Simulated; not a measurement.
# TiOs, a composed functional: a self-consistent calculation at fixed positions

Program: an electronic-structure code (development build), plane waves with its own PAW datasets. The cell matches entry 1523502 of the Crystallography Open Database, at 1.036 times its volume per atom.

## Input

Lengths are in Å, energies in eV and positions fractional. Keys for the starting density, mixing and convergence are left out.

```yaml
crystal:
  lattice:
    - [3.10686221, 0.0, 0.0]
    - [0.0, 3.10686221, 0.0]
    - [0.0, 0.0, 3.10686221]
  atoms:
    - { symbol: Ti, position: [0.5, 0.5, 0.5], spin: 1.0 }
    - { symbol: Os, position: [0.0, 0.0, 0.0], spin: 2.0 }
kpoints:
  mp_grid: { grid: [4, 4, 4], shift: [0, 0, 0] }
magnetization:
  spin_polarized: true
scf:
  occupations: { method: methfessel_paxton, width: 0.0125 }
hamiltonian:
  pseudopotentials: { kind: paw }
  xc:
    exchange: pbe
    correlation: pbe
    exx: [{ coeff: 0.357, omega: 0.571 }, { coeff: 0.076 }]
basis:
  ecutwfc: 420
```

## Result

The hybrid ran on the mesh above. Its free energy and density were then corrected to a 6×6×6 mesh, by adding the change that a PBE run showed between the two meshes.

- Free energy: -13886.7046 eV per cell, -6943.3523 eV per atom (its zero depends on the PAW datasets)
- Valence electrons: 28
- k-points at the start of the run: 10
- Spin: collinear
- Total spin moment of the cell: about 0.0 μB

Electrons near each atom are the smooth valence density's integral over a sphere (radii in Å: Ti 1.40, Os 1.40). The spheres may overlap, only waves up to 11 Å⁻¹ are summed, and the values aren't ionic charges. The spin moments are the program's own, from other spheres that don't overlap.

| Atom | Electrons | Spin moment, μB |
|---|---|---|
| Ti 1 | 11.17 | 0.02 |
| Os 2 | 14.97 | 0.00 |

Long-wave Fourier components of the smooth valence density, as its integral over the cell times exp(-iG·r), in electrons:

| h k l | d, Å | Re | Im |
|---|---|---|---|
| 0 0 1 | 3.107 | 1.99 | 0.00 |
| 0 1 0 | 3.107 | 1.99 | 0.00 |
| 1 0 0 | 3.107 | 1.99 | 0.00 |
| 0 1 1 | 2.197 | 11.2 | 0.00 |
| 0 1 -1 | 2.197 | 11.2 | 0.00 |
| 1 0 1 | 2.197 | 11.2 | 0.00 |
| 1 0 -1 | 2.197 | 11.2 | 0.00 |
| 1 1 0 | 2.197 | 11.2 | 0.00 |
| 1 -1 0 | 2.197 | 11.2 | 0.00 |
| 1 1 1 | 1.794 | -0.04 | 0.00 |
| 1 1 -1 | 1.794 | -0.04 | 0.00 |
| 1 -1 1 | 1.794 | -0.04 | 0.00 |
| 1 -1 -1 | 1.794 | -0.04 | 0.00 |
| 0 0 2 | 1.553 | 5.89 | 0.00 |

This state isn't known to be the ground state.
